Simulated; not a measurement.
# Sb4Tb2, PBE: a self-consistent calculation at fixed positions

Program: an electronic-structure code (development build), plane waves with its own PAW datasets. The cell is a known structure type with other elements put in, at an estimated volume. It was generated, and needn't be a real material.

## Input

Lengths are in Å, energies in eV and positions fractional. Keys for the starting density, mixing and convergence are left out.

```yaml
crystal:
  lattice:
    - [4.2596399, 0.0, 0.0]
    - [0.0, 4.2596399, 0.0]
    - [0.0, 0.0, 8.97528565]
  atoms:
    - { symbol: Sb, position: [0.0, 0.0, 0.0] }
    - { symbol: Sb, position: [0.5, 0.5, 0.0] }
    - { symbol: Tb, position: [0.0, 0.5, 0.275], spin: 6.0 }
    - { symbol: Tb, position: [0.5, 0.0, 0.725], spin: 6.0 }
    - { symbol: Sb, position: [0.0, 0.5, 0.637] }
    - { symbol: Sb, position: [0.5, 0.0, 0.363] }
kpoints:
  mp_grid: { grid: [4, 4, 2], shift: [0.5, 0.5, 0.0] }
magnetization:
  spin_polarized: true
scf:
  occupations: { method: fermi_dirac, width: 0.0972 }
hamiltonian:
  pseudopotentials: { kind: paw }
  xc: pbe
basis:
  ecutwfc: 420
```

## Result

- Free energy: -45829.5759 eV per cell, -7638.2627 eV per atom (its zero depends on the PAW datasets)
- Energy extrapolated to zero smearing: -45829.4024 eV per cell
- Valence electrons: 98
- k-points at the start of the run: 6
- Spin: collinear
- Total spin moment of the cell: about 11.7 μB

Electrons near each atom are the smooth valence density's integral over a sphere (radii in Å: Sb 1.40, Tb 1.40). The spheres may overlap, only waves up to 11 Å⁻¹ are summed, and the values aren't ionic charges. The spin moments are the program's own, from other spheres that don't overlap.

| Atom | Electrons | Spin moment, μB |
|---|---|---|
| Sb 1 | 13.15 | -0.02 |
| Sb 2 | 13.15 | -0.02 |
| Tb 3 | 16.77 | 5.90 |
| Tb 4 | 16.77 | 5.90 |
| Sb 5 | 13.16 | -0.04 |
| Sb 6 | 13.16 | -0.04 |

Long-wave Fourier components of the smooth valence density, as the integral over the cell of the density times exp(-iG·r), in electrons:

| h k l | d, Å | Re | Im |
|---|---|---|---|
| 0 0 1 | 8.975 | 4.09 | 0.00 |
| 0 0 2 | 4.488 | -8.48 | 0.00 |
| 0 1 1 | 3.848 | 0.00 | 10.6 |
| 0 1 -1 | 3.848 | 0.00 | -10.6 |
| 1 0 1 | 3.848 | 0.00 | -10.6 |
| 1 0 -1 | 3.848 | 0.00 | 10.6 |
| 0 1 2 | 3.090 | 0.00 | 10.8 |
| 0 1 -2 | 3.090 | 0.00 | -10.8 |
| 1 0 2 | 3.090 | 0.00 | -10.8 |
| 1 0 -2 | 3.090 | 0.00 | 10.8 |
| 1 1 0 | 3.012 | -22.9 | 0.00 |
| 1 -1 0 | 3.012 | -22.9 | 0.00 |
| 0 0 3 | 2.992 | 43.0 | 0.00 |
| 1 1 1 | 2.856 | 31.5 | 0.00 |

This state isn't known to be the ground state. An open f shell has many self-consistent states, and a run often ends in a higher one.
